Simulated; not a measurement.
# I, r2SCAN: a self-consistent calculation at fixed positions

Program: an electronic-structure code (development build), plane waves with its own PAW datasets. The system is an isolated atom, molecule or cluster in a periodic box.

## Input

Lengths are in Å, energies in eV and positions fractional. Keys for the starting density, mixing and convergence are left out.

```yaml
crystal:
  lattice:
    - [9.675866, 0.0, 0.0]
    - [0.0, 8.768667, 0.0]
    - [0.0, 0.0, 8.65103]
  atoms:
    - { symbol: I, position: [0.396557, 0.972917, 0.397084] }
kpoints:
  mp_grid: { grid: [1, 1, 1], shift: [0.0, 0.0, 0.0] }
magnetization:
  spin_polarized: false
scf:
  occupations: { method: fermi_dirac }
  lower_state_search: "off"
hamiltonian:
  pseudopotentials: { kind: paw }
  xc: r2scan
basis:
  ecutwfc: 500
```

## Result

- Free energy: -7526.5933 eV per cell, -7526.5933 eV per atom (its zero depends on the PAW datasets)
- Energy extrapolated to zero smearing: -7526.4581 eV per cell
- Valence electrons: 17
- k-points at the start of the run: 1
- Spin: not polarised

Electrons near each atom are the smooth valence density's integral over a sphere (radii in Å: I 1.40). The spheres may overlap, only waves up to 11 Å⁻¹ are summed, and the values aren't ionic charges.

| Atom | Electrons |
|---|---|
| I 1 | 14.88 |

Long-wave Fourier components of the smooth valence density, as its integral over the cell times exp(-iG·r), in electrons:

| h k l | d, Å | Re | Im |
|---|---|---|---|
| 1 0 0 | 9.676 | -12.7 | -9.68 |
| 0 1 0 | 8.769 | 15.6 | 2.67 |
| 0 0 1 | 8.651 | -12.6 | -9.50 |
| 1 1 0 | 6.497 | -10.2 | -10.9 |
| 1 -1 0 | 6.497 | -13.2 | -6.88 |
| 1 0 1 | 6.449 | 4.03 | 14.3 |
| 1 0 -1 | 6.449 | 14.9 | 0.05 |
| 0 1 1 | 6.158 | -10.1 | -10.7 |
| 0 1 -1 | 6.158 | -13.1 | 6.74 |
| 1 1 1 | 5.195 | 1.45 | 13.8 |
| 1 1 -1 | 5.195 | 13.7 | 2.40 |
| 1 -1 1 | 5.195 | 5.98 | 12.6 |
| 1 -1 -1 | 5.195 | 13.7 | -2.31 |
| 2 0 0 | 4.838 | 3.62 | 13.0 |

This state isn't known to be the ground state.
